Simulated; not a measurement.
# RbHg2Se6, PBE: a self-consistent calculation at fixed positions

Program: an electronic-structure code (development build), plane waves with its own PAW datasets. The cell is a known structure type with other elements put in, then strained and with its atoms displaced. It was generated, and needn't be a real material.

## Input

Lengths are in Å, energies in eV and positions fractional. Keys for the starting density, mixing and convergence are left out.

```yaml
crystal:
  lattice:
    - [0.001235, 5.548652, -0.000608]
    - [4.05409, 0.000903, 0.000808]
    - [2.025505, 2.775965, -10.825757]
  atoms:
    - { symbol: Rb, position: [0.950478, 0.05361, 0.007275] }
    - { symbol: Hg, position: [0.375901, 0.869677, 0.347312] }
    - { symbol: Hg, position: [0.693974, 0.155139, 0.657838] }
    - { symbol: Se, position: [0.221485, 0.22767, 0.536504] }
    - { symbol: Se, position: [0.749699, 0.746292, 0.456131] }
    - { symbol: Se, position: [0.62052, 0.352712, 0.206674] }
    - { symbol: Se, position: [0.196952, 0.512753, 0.212657] }
    - { symbol: Se, position: [0.286363, 0.50873, 0.813109] }
    - { symbol: Se, position: [0.822062, 0.667817, 0.761936] }
kpoints:
  mp_grid: { grid: [4, 5, 2], shift: [0.5, 0.5, 0.0] }
magnetization:
  spin_polarized: false
scf:
  occupations: { method: fermi_dirac }
  lower_state_search: "off"
hamiltonian:
  pseudopotentials: { kind: paw }
  xc: pbe
basis:
  ecutwfc: 420
```

## Result

- Free energy: -63706.2918 eV per cell, -7078.4769 eV per atom (its zero depends on the PAW datasets)
- Energy extrapolated to zero smearing: -63706.1573 eV per cell
- Valence electrons: 145
- k-points at the start of the run: 20
- Spin: not polarised

Electrons near each atom are the smooth valence density's integral over a sphere (radii in Å: Rb 1.40, Hg 1.40, Se 1.40). The spheres may overlap, only waves up to 11 Å⁻¹ are summed, and the values aren't ionic charges.

| Atom | Electrons |
|---|---|
| Rb 1 | 7.53 |
| Hg 2 | 18.67 |
| Hg 3 | 18.62 |
| Se 4 | 14.72 |
| Se 5 | 14.73 |
| Se 6 | 15.08 |
| Se 7 | 14.93 |
| Se 8 | 14.78 |
| Se 9 | 15.01 |

Long-wave Fourier components of the smooth valence density, as its integral over the cell times exp(-iG·r), in electrons:

| h k l | d, Å | Re | Im |
|---|---|---|---|
| 0 0 1 | 10.826 | -28.2 | -0.96 |
| 0 0 2 | 5.413 | -29.5 | -0.54 |
| 1 0 1 | 5.375 | -7.85 | 9.02 |
| 1 0 0 | 5.375 | -11.7 | 1.49 |
| 1 0 2 | 4.399 | 32.5 | -5.37 |
| 1 0 -1 | 4.398 | 28.6 | -17.4 |
| 0 1 0 | 3.985 | -13.6 | -0.59 |
| 0 1 1 | 3.985 | -11.7 | -2.05 |
| 0 0 3 | 3.609 | -15.1 | -2.06 |
| 0 1 -1 | 3.535 | -20.9 | -3.00 |
| 0 1 2 | 3.534 | -8.00 | -4.13 |
| 1 0 3 | 3.414 | 14.4 | 10.9 |
| 1 0 -2 | 3.413 | -3.19 | 4.43 |
| 1 1 1 | 3.274 | 8.48 | 2.76 |

This state isn't known to be the ground state.
